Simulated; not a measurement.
# HgS4Cd, PBE: a self-consistent calculation at fixed positions

Program: an electronic-structure code (development build), plane waves with its own PAW datasets. The cell is strained, with displaced atoms. It was generated, and needn't be a real material.

## Input

Lengths are in Å, energies in eV and positions fractional. Keys for the starting density, mixing and convergence are left out.

```yaml
crystal:
  lattice:
    - [-0.006809, -0.040955, 4.359512]
    - [5.774287, -5.923896, 2.225022]
    - [5.604553, 5.747353, -2.243074]
  atoms:
    - { symbol: Hg, position: [0.925315, 0.022786, 0.975876] }
    - { symbol: S, position: [0.339998, 0.050728, 0.25604] }
    - { symbol: S, position: [0.574434, 0.276242, 0.004267] }
    - { symbol: S, position: [0.1923, 0.952251, 0.69071] }
    - { symbol: S, position: [0.813849, 0.715483, 0.003701] }
    - { symbol: Cd, position: [0.764509, 0.492103, 0.494242] }
kpoints:
  mp_grid: { grid: [5, 2, 3], shift: [0.5, 0.5, 0.5] }
magnetization:
  spin_polarized: false
scf:
  occupations: { method: fermi_dirac, width: 0.0627 }
  lower_state_search: "off"
hamiltonian:
  pseudopotentials: { kind: paw }
  xc: pbe
basis:
  ecutwfc: 420
```

## Result

- Free energy: -25667.2565 eV per cell, -4277.8761 eV per atom (its zero depends on the PAW datasets)
- Energy extrapolated to zero smearing: -25667.1261 eV per cell
- Valence electrons: 64
- k-points at the start of the run: 15
- Spin: not polarised

Electrons near each atom are the smooth valence density's integral over a sphere (radii in Å: Hg 1.40, S 1.32, Cd 1.40). The spheres may overlap, only waves up to 11 Å⁻¹ are summed, and the values aren't ionic charges.

| Atom | Electrons |
|---|---|
| Hg 1 | 18.51 |
| S 2 | 4.84 |
| S 3 | 4.98 |
| S 4 | 4.79 |
| S 5 | 4.78 |
| Cd 6 | 18.47 |

Long-wave Fourier components of the smooth valence density, as its integral over the cell times exp(-iG·r), in electrons:

| h k l | d, Å | Re | Im |
|---|---|---|---|
| 0 1 0 | 8.258 | 7.95 | -3.70 |
| 0 0 1 | 8.008 | 8.23 | 1.50 |
| 0 1 -1 | 5.812 | 33.3 | -5.07 |
| 0 1 1 | 5.687 | 28.1 | 0.92 |
| 0 2 0 | 4.129 | 29.4 | -3.21 |
| 1 1 -1 | 4.107 | 13.5 | 18.2 |
| 1 0 -1 | 4.075 | 9.79 | -7.64 |
| 1 1 0 | 4.065 | 11.6 | -12.5 |
| 1 0 0 | 4.056 | 12.3 | 21.0 |
| 0 0 2 | 4.004 | 30.8 | 2.99 |
| 0 2 -1 | 3.703 | -5.78 | -8.10 |
| 0 2 1 | 3.638 | -11.6 | -4.83 |
| 0 1 -2 | 3.634 | -9.68 | -3.63 |
| 0 1 2 | 3.572 | -6.73 | -1.11 |

This state isn't known to be the ground state.
